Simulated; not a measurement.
# CsAuN3O6, a composed functional: a self-consistent calculation at fixed positions

Program: an electronic-structure code (development build), plane waves with its own PAW datasets. The cell is a known structure type with other elements put in, at an estimated volume. It was generated, and needn't be a real material.

## Input

Lengths are in Å, energies in eV and positions fractional. Keys for the starting density, mixing and convergence are left out.

```yaml
crystal:
  lattice:
    - [5.448481, 0.0, 0.0]
    - [0.0, 5.448481, 0.0]
    - [0.0, 0.0, 5.448481]
  atoms:
    - { symbol: Cs, position: [0.0, 0.0, 0.0] }
    - { symbol: Au, position: [0.5, 0.5, 0.5] }
    - { symbol: "N", position: [0.0, 0.5, 0.5] }
    - { symbol: "N", position: [0.5, 0.0, 0.5] }
    - { symbol: "N", position: [0.5, 0.5, 0.0] }
    - { symbol: O, position: [0.0, 0.24, 0.5] }
    - { symbol: O, position: [0.0, 0.76, 0.5] }
    - { symbol: O, position: [0.5, 0.0, 0.24] }
    - { symbol: O, position: [0.5, 0.0, 0.76] }
    - { symbol: O, position: [0.24, 0.5, 0.0] }
    - { symbol: O, position: [0.76, 0.5, 0.0] }
kpoints:
  mp_grid: { grid: [4, 4, 4], shift: [0.0, 0.0, 0.0] }
magnetization:
  spin_polarized: false
scf:
  occupations: { method: methfessel_paxton, width: 0.0167 }
  lower_state_search: "off"
hamiltonian:
  pseudopotentials: { kind: paw }
  xc: { exchange: b88, correlation: vwn5 }
basis:
  ecutwfc: 420
```

## Result

- Free energy: -23651.0330 eV per cell, -2150.0939 eV per atom (its zero depends on the PAW datasets)
- Energy extrapolated to zero smearing: -23651.0328 eV per cell
- Valence electrons: 79
- k-points at the start of the run: 11
- Spin: not polarised

Electrons near each atom are the smooth valence density's integral over a sphere (radii in Å: Cs 1.40, Au 1.40, N 1.02, O 0.95). The spheres may overlap, only waves up to 11 Å⁻¹ are summed, and the values aren't ionic charges.

| Atom | Electrons |
|---|---|
| Cs 1 | 6.76 |
| Au 2 | 17.57 |
| N 3 | 4.99 |
| N 4 | 4.99 |
| N 5 | 4.99 |
| O 6 | 5.55 |
| O 7 | 5.55 |
| O 8 | 5.55 |
| O 9 | 5.55 |
| O 10 | 5.55 |
| O 11 | 5.55 |

Long-wave Fourier components of the smooth valence density, as its integral over the cell times exp(-iG·r), in electrons:

| h k l | d, Å | Re | Im |
|---|---|---|---|
| 0 0 1 | 5.449 | -13.5 | 0.00 |
| 0 1 0 | 5.449 | -13.5 | 0.00 |
| 1 0 0 | 5.449 | -13.5 | 0.00 |
| 0 1 1 | 3.853 | 5.02 | 0.00 |
| 0 1 -1 | 3.853 | 5.02 | 0.00 |
| 1 0 1 | 3.853 | 5.02 | 0.00 |
| 1 0 -1 | 3.853 | 5.02 | 0.00 |
| 1 1 0 | 3.853 | 5.02 | 0.00 |
| 1 -1 0 | 3.853 | 5.02 | 0.00 |
| 1 1 1 | 3.146 | -0.99 | 0.00 |
| 1 1 -1 | 3.146 | -0.99 | 0.00 |
| 1 -1 1 | 3.146 | -0.99 | 0.00 |
| 1 -1 -1 | 3.146 | -0.99 | 0.00 |
| 0 0 2 | 2.724 | 29.5 | 0.00 |

This state isn't known to be the ground state.
